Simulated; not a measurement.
# KP, a composed functional: a self-consistent calculation at fixed positions

Program: an electronic-structure code (development build), plane waves with its own PAW datasets. The system is an isolated atom, molecule or cluster in a periodic box.

## Input

Lengths are in Å, energies in eV and positions fractional. Keys for the starting density, mixing and convergence are left out.

```yaml
crystal:
  lattice:
    - [10.534223, 0.0, 0.0]
    - [0.0, 10.534223, 0.0]
    - [0.0, 0.0, 10.534223]
  atoms:
    - { symbol: K, position: [0.5, 0.5, 0.340327555], spin: 1.0 }
    - { symbol: P, position: [0.5, 0.5, 0.659672445], spin: 1.0 }
kpoints:
  mp_grid: { grid: [1, 1, 1], shift: [0.0, 0.0, 0.0] }
magnetization:
  spin_polarized: true
scf:
  occupations: { method: methfessel_paxton, width: 0.094 }
hamiltonian:
  pseudopotentials: { kind: paw }
  xc: { exchange: { b88: 0.43, slater: 0.57 }, correlation: pbe }
basis:
  ecutwfc: 420
```

## Result

- Free energy: -2231.8074 eV per cell, -1115.9037 eV per atom (its zero depends on the PAW datasets)
- Energy extrapolated to zero smearing: -2231.8074 eV per cell
- Valence electrons: 14
- k-points at the start of the run: 1
- Spin: collinear
- Total spin moment of the cell: about 2.0 μB

Electrons near each atom are the smooth valence density's integral over a sphere (radii in Å: K 1.40, P 1.39). The spheres may overlap, only waves up to 11 Å⁻¹ are summed, and the values aren't ionic charges. The spin moments are the program's own, from other spheres that don't overlap.

| Atom | Electrons | Spin moment, μB |
|---|---|---|
| K 1 | 7.79 | -0.01 |
| P 2 | 3.89 | 1.45 |

Long-wave Fourier components of the smooth valence density, as its integral over the cell times exp(-iG·r), in electrons:

| h k l | d, Å | Re | Im |
|---|---|---|---|
| 0 0 1 | 10.534 | -7.12 | -2.45 |
| 0 1 0 | 10.534 | -13.1 | 0.00 |
| 1 0 0 | 10.534 | -13.1 | 0.00 |
| 0 1 1 | 7.449 | 6.65 | 2.57 |
| 0 1 -1 | 7.449 | 6.65 | -2.57 |
| 1 0 1 | 7.449 | 6.65 | 2.57 |
| 1 0 -1 | 7.449 | 6.65 | -2.57 |
| 1 1 0 | 7.449 | 12.3 | 0.00 |
| 1 -1 0 | 7.449 | 12.3 | 0.00 |
| 1 1 1 | 6.082 | -6.23 | -2.67 |
| 1 1 -1 | 6.082 | -6.23 | 2.67 |
| 1 -1 1 | 6.082 | -6.23 | -2.67 |
| 1 -1 -1 | 6.082 | -6.23 | 2.67 |
| 0 0 2 | 5.267 | -4.24 | 3.06 |

This state isn't known to be the ground state.
